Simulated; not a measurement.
# NF3Co, a composed functional: a self-consistent calculation at fixed positions

Program: an electronic-structure code (development build), plane waves with its own PAW datasets. The cell is a known structure type with other elements put in, at an estimated volume. It was generated, and needn't be a real material.

## Input

Lengths are in Å, energies in eV and positions fractional. Keys for the starting density, mixing and convergence are left out.

```yaml
crystal:
  lattice:
    - [3.50350007, 0.0, 0.0]
    - [0.0, 3.50350007, 0.0]
    - [0.0, 0.0, 3.50350007]
  atoms:
    - { symbol: "N", position: [0.0, 0.0, 0.0] }
    - { symbol: F, position: [0.0, 0.5, 0.5] }
    - { symbol: F, position: [0.5, 0.0, 0.5] }
    - { symbol: F, position: [0.5, 0.5, 0.0] }
    - { symbol: Co, position: [0.5, 0.5, 0.5] }
kpoints:
  mp_grid: { grid: [5, 5, 5], shift: [0.5, 0.5, 0.5] }
magnetization:
  spin_polarized: false
scf:
  occupations: { method: fermi_dirac }
  lower_state_search: "off"
hamiltonian:
  pseudopotentials: { kind: paw }
  xc:
    exchange: { pbe: { weight: 1.0, kappa: 0.867, mu: 0.2094 } }
    correlation: pbe
basis:
  ecutwfc: 420
```

## Result

- Free energy: -7918.7387 eV per cell, -1583.7477 eV per atom (its zero depends on the PAW datasets)
- Energy extrapolated to zero smearing: -7918.6187 eV per cell
- Valence electrons: 43
- k-points at the start of the run: 10
- Spin: not polarised

Electrons near each atom are the smooth valence density's integral over a sphere (radii in Å: N 1.02, F 0.96, Co 1.39). The spheres may overlap, only waves up to 11 Å⁻¹ are summed, and the values aren't ionic charges.

| Atom | Electrons |
|---|---|
| N 1 | 4.11 |
| F 2 | 6.82 |
| F 3 | 6.82 |
| F 4 | 6.82 |
| Co 5 | 19.57 |

Long-wave Fourier components of the smooth valence density, as its integral over the cell times exp(-iG·r), in electrons:

| h k l | d, Å | Re | Im |
|---|---|---|---|
| 0 0 1 | 3.503 | -15.5 | 0.00 |
| 0 1 0 | 3.503 | -15.5 | 0.00 |
| 1 0 0 | 3.503 | -15.5 | 0.00 |
| 0 1 1 | 2.477 | 8.96 | 0.00 |
| 0 1 -1 | 2.477 | 8.96 | 0.00 |
| 1 0 1 | 2.477 | 8.96 | 0.00 |
| 1 0 -1 | 2.477 | 8.96 | 0.00 |
| 1 1 0 | 2.477 | 8.96 | 0.00 |
| 1 -1 0 | 2.477 | 8.96 | 0.00 |
| 1 1 1 | 2.023 | 4.29 | 0.00 |
| 1 1 -1 | 2.023 | 4.29 | 0.00 |
| 1 -1 1 | 2.023 | 4.29 | 0.00 |
| 1 -1 -1 | 2.023 | 4.29 | 0.00 |
| 0 0 2 | 1.752 | 20.1 | 0.00 |

This state isn't known to be the ground state.
